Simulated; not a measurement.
# Rb2O6N2, PBE: a self-consistent calculation at fixed positions

Program: an electronic-structure code (development build), plane waves with its own PAW datasets. The cell is strained, with displaced atoms. It was generated, and needn't be a real material.

## Input

Lengths are in Å, energies in eV and positions fractional. Keys for the starting density, mixing and convergence are left out.

```yaml
crystal:
  lattice:
    - [5.458751, 0.088755, -0.125337]
    - [0.081144, 5.156785, -0.072719]
    - [-0.106117, -0.067343, 4.587826]
  atoms:
    - { symbol: Rb, position: [0.009402, 0.484115, 0.590389] }
    - { symbol: Rb, position: [0.499059, 0.984666, 0.419257] }
    - { symbol: O, position: [0.011076, 0.002353, 0.259726] }
    - { symbol: O, position: [0.4942, 0.496129, 0.725777] }
    - { symbol: O, position: [0.188437, 0.995103, 0.866073] }
    - { symbol: O, position: [0.809967, 0.00999, 0.867376] }
    - { symbol: O, position: [0.699741, 0.504295, 0.121025] }
    - { symbol: O, position: [0.314914, 0.49269, 0.117484] }
    - { symbol: "N", position: [0.994636, 0.99924, 0.996861] }
    - { symbol: "N", position: [0.509304, 0.486539, 0.984614] }
kpoints:
  mp_grid: { grid: [4, 4, 4], shift: [0.0, 0.5, 0.0] }
magnetization:
  spin_polarized: false
scf:
  occupations: { method: fermi_dirac }
  lower_state_search: "off"
hamiltonian:
  pseudopotentials: { kind: paw }
  xc: pbe
basis:
  ecutwfc: 420
```

## Result

- Free energy: -10700.5282 eV per cell, -1070.0528 eV per atom (its zero depends on the PAW datasets)
- Energy extrapolated to zero smearing: -10700.5282 eV per cell
- Valence electrons: 64
- k-points at the start of the run: 32
- Spin: not polarised

Electrons near each atom are the smooth valence density's integral over a sphere (radii in Å: Rb 1.40, O 0.95, N 1.02). The spheres may overlap, only waves up to 11 Å⁻¹ are summed, and the values aren't ionic charges.

| Atom | Electrons |
|---|---|
| Rb 1 | 7.52 |
| Rb 2 | 7.52 |
| O 3 | 6.13 |
| O 4 | 6.17 |
| O 5 | 6.06 |
| O 6 | 6.28 |
| O 7 | 6.15 |
| O 8 | 6.03 |
| N 9 | 7.45 |
| N 10 | 7.28 |

Long-wave Fourier components of the smooth valence density, as the integral over the cell of the density times exp(-iG·r), in electrons:

| h k l | d, Å | Re | Im |
|---|---|---|---|
| 1 0 0 | 5.452 | 0.20 | -0.52 |
| 0 1 0 | 5.153 | 0.02 | -0.84 |
| 0 0 1 | 4.583 | 10.6 | 1.34 |
| 1 1 0 | 3.804 | 13.5 | -0.85 |
| 1 -1 0 | 3.689 | 13.3 | 0.55 |
| 1 0 -1 | 3.589 | 0.36 | 0.30 |
| 0 1 -1 | 3.473 | -0.92 | 0.77 |
| 1 0 1 | 3.432 | 0.68 | 0.88 |
| 0 1 1 | 3.378 | 0.31 | -1.49 |
| 1 1 -1 | 3.005 | 17.3 | -0.20 |
| 1 -1 -1 | 2.889 | 16.3 | -1.08 |
| 1 -1 1 | 2.858 | 14.8 | -1.23 |
| 1 1 1 | 2.855 | 14.7 | 1.48 |
| 2 0 0 | 2.726 | 8.29 | -0.27 |

This state isn't known to be the ground state.
